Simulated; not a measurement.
# RuO2Ca2Br2, PBE0: a self-consistent calculation at fixed positions

Program: an electronic-structure code (development build), plane waves with its own PAW datasets. The cell is a known structure type with other elements put in, then strained and with its atoms displaced. It was generated, and needn't be a real material.

## Input

Lengths are in Å, energies in eV and positions fractional. Keys for the starting density, mixing and convergence are left out.

```yaml
crystal:
  lattice:
    - [-0.000596, 3.901111, -0.027207]
    - [3.996592, -0.000596, -0.01578]
    - [2.03315, 2.010865, -9.086732]
  atoms:
    - { symbol: Ru, position: [0.962925, 0.009584, 0.007456] }
    - { symbol: O, position: [0.485925, 0.047129, 0.990172] }
    - { symbol: O, position: [0.013658, 0.516607, 0.98437] }
    - { symbol: Ca, position: [0.466037, 0.348829, 0.177691] }
    - { symbol: Ca, position: [0.603219, 0.544938, 0.825467] }
    - { symbol: Br, position: [0.20183, 0.209706, 0.673499] }
    - { symbol: Br, position: [0.81836, 0.866931, 0.326888] }
kpoints:
  mp_grid: { grid: [3, 3, 1], shift: [0, 0, 0] }
magnetization:
  spin_polarized: false
scf:
  occupations: { method: fermi_dirac, width: 0.0787 }
hamiltonian:
  pseudopotentials: { kind: paw }
  xc: pbe0
basis:
  ecutwfc: 420
```

## Result

The hybrid ran on the mesh above. Its free energy and density were then corrected to a 5×5×2 mesh, by adding the change that a PBE run showed between the two meshes.

- Free energy: -16226.1793 eV per cell, -2318.0256 eV per atom (its zero depends on the PAW datasets)
- Valence electrons: 62
- k-points at the start of the run: 5
- Spin: not polarised

Electrons near each atom are the smooth valence density's integral over a sphere (radii in Å: Ru 1.40, O 0.95, Ca 1.40, Br 1.40). The spheres may overlap, only waves up to 11 Å⁻¹ are summed, and the values aren't ionic charges.

| Atom | Electrons |
|---|---|
| Ru 1 | 15.65 |
| O 2 | 5.83 |
| O 3 | 5.77 |
| Ca 4 | 8.50 |
| Ca 5 | 8.52 |
| Br 6 | 6.13 |
| Br 7 | 6.14 |

Long-wave Fourier components of the smooth valence density, as its integral over the cell times exp(-iG·r), in electrons:

| h k l | d, Å | Re | Im |
|---|---|---|---|
| 0 0 1 | 9.064 | 29.0 | 0.19 |
| 0 0 2 | 4.532 | 8.98 | 0.68 |
| 0 1 1 | 3.909 | 4.82 | -7.45 |
| 0 1 0 | 3.896 | 4.98 | -6.30 |
| 1 0 1 | 3.824 | 6.80 | 3.48 |
| 1 0 0 | 3.803 | 2.34 | 4.23 |
| 0 1 2 | 3.345 | 3.88 | -1.18 |
| 0 1 -1 | 3.321 | 5.26 | 1.47 |
| 1 0 2 | 3.298 | 6.27 | 0.79 |
| 1 0 -1 | 3.257 | 2.69 | 2.41 |
| 0 0 3 | 3.022 | 12.8 | 1.07 |
| 1 -1 0 | 2.792 | 13.9 | -3.65 |
| 1 1 1 | 2.791 | 15.4 | 1.88 |
| 0 1 3 | 2.696 | 18.9 | -0.62 |

This state isn't known to be the ground state.
